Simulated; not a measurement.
# Pb4Y2, PBEsol with spin-orbit coupling: a self-consistent calculation at fixed positions

Program: an electronic-structure code (development build), plane waves with its own PAW datasets. The cell is strained, with displaced atoms. It was generated, and needn't be a real material.

## Input

Lengths are in Å, energies in eV and positions fractional. Keys for the starting density, mixing and convergence are left out.

```yaml
crystal:
  lattice:
    - [4.648904, 0.036322, -0.005622]
    - [2.258753, -8.163227, 0.231622]
    - [0.005499, 0.126759, -4.58087]
  atoms:
    - { symbol: Pb, position: [0.383089, 0.153708, 0.745772] }
    - { symbol: Pb, position: [0.605433, 0.823719, 0.201994] }
    - { symbol: "Y", position: [0.10324, 0.792935, 0.68885] }
    - { symbol: "Y", position: [0.917604, 0.177295, 0.24221] }
    - { symbol: Pb, position: [0.733097, 0.515563, 0.775996] }
    - { symbol: Pb, position: [0.260268, 0.501299, 0.253323] }
kpoints:
  mp_grid: { grid: [4, 3, 4], shift: [0.0, 0.5, 0.0] }
magnetization:
  noncollinear: true
  spin_orbit: true
scf:
  occupations: { method: fermi_dirac }
hamiltonian:
  pseudopotentials: { kind: paw_fr }
  xc: pbesol
basis:
  ecutwfc: 420
```

## Result

- Free energy: -54764.7414 eV per cell, -9127.4569 eV per atom (its zero depends on the PAW datasets)
- Energy extrapolated to zero smearing: -54764.6789 eV per cell
- Valence electrons: 78
- k-points at the start of the run: 26
- Spin: spinor wavefunctions, with every site's spin moment under 0.01 μB

Electrons near each atom are the smooth valence density's integral over a sphere (radii in Å: Pb 1.40, Y 1.40). The spheres may overlap, only waves up to 11 Å⁻¹ are summed, and the values aren't ionic charges.

| Atom | Electrons |
|---|---|
| Pb 1 | 12.12 |
| Pb 2 | 12.14 |
| Y 3 | 8.84 |
| Y 4 | 8.77 |
| Pb 5 | 12.13 |
| Pb 6 | 12.12 |

Long-wave Fourier components of the smooth valence density, as its integral over the cell times exp(-iG·r), in electrons:

| h k l | d, Å | Re | Im |
|---|---|---|---|
| 0 1 0 | 8.171 | -5.56 | 2.91 |
| 0 0 1 | 4.575 | 1.81 | -0.18 |
| 1 0 0 | 4.490 | -5.13 | -1.46 |
| 1 1 0 | 4.453 | -6.42 | -1.73 |
| 0 1 -1 | 4.091 | -3.81 | -0.11 |
| 0 2 0 | 4.085 | -0.26 | -5.32 |
| 0 1 1 | 3.900 | 2.32 | 0.31 |
| 1 -1 0 | 3.564 | 2.48 | 0.46 |
| 1 2 0 | 3.509 | -6.41 | -0.97 |
| 1 0 1 | 3.232 | -3.24 | 3.57 |
| 1 1 -1 | 3.213 | -7.92 | -2.11 |
| 1 0 -1 | 3.178 | -3.29 | 5.36 |
| 1 1 1 | 3.169 | 1.13 | -5.79 |
| 0 2 -1 | 3.136 | -6.50 | 0.14 |

This state isn't known to be the ground state.
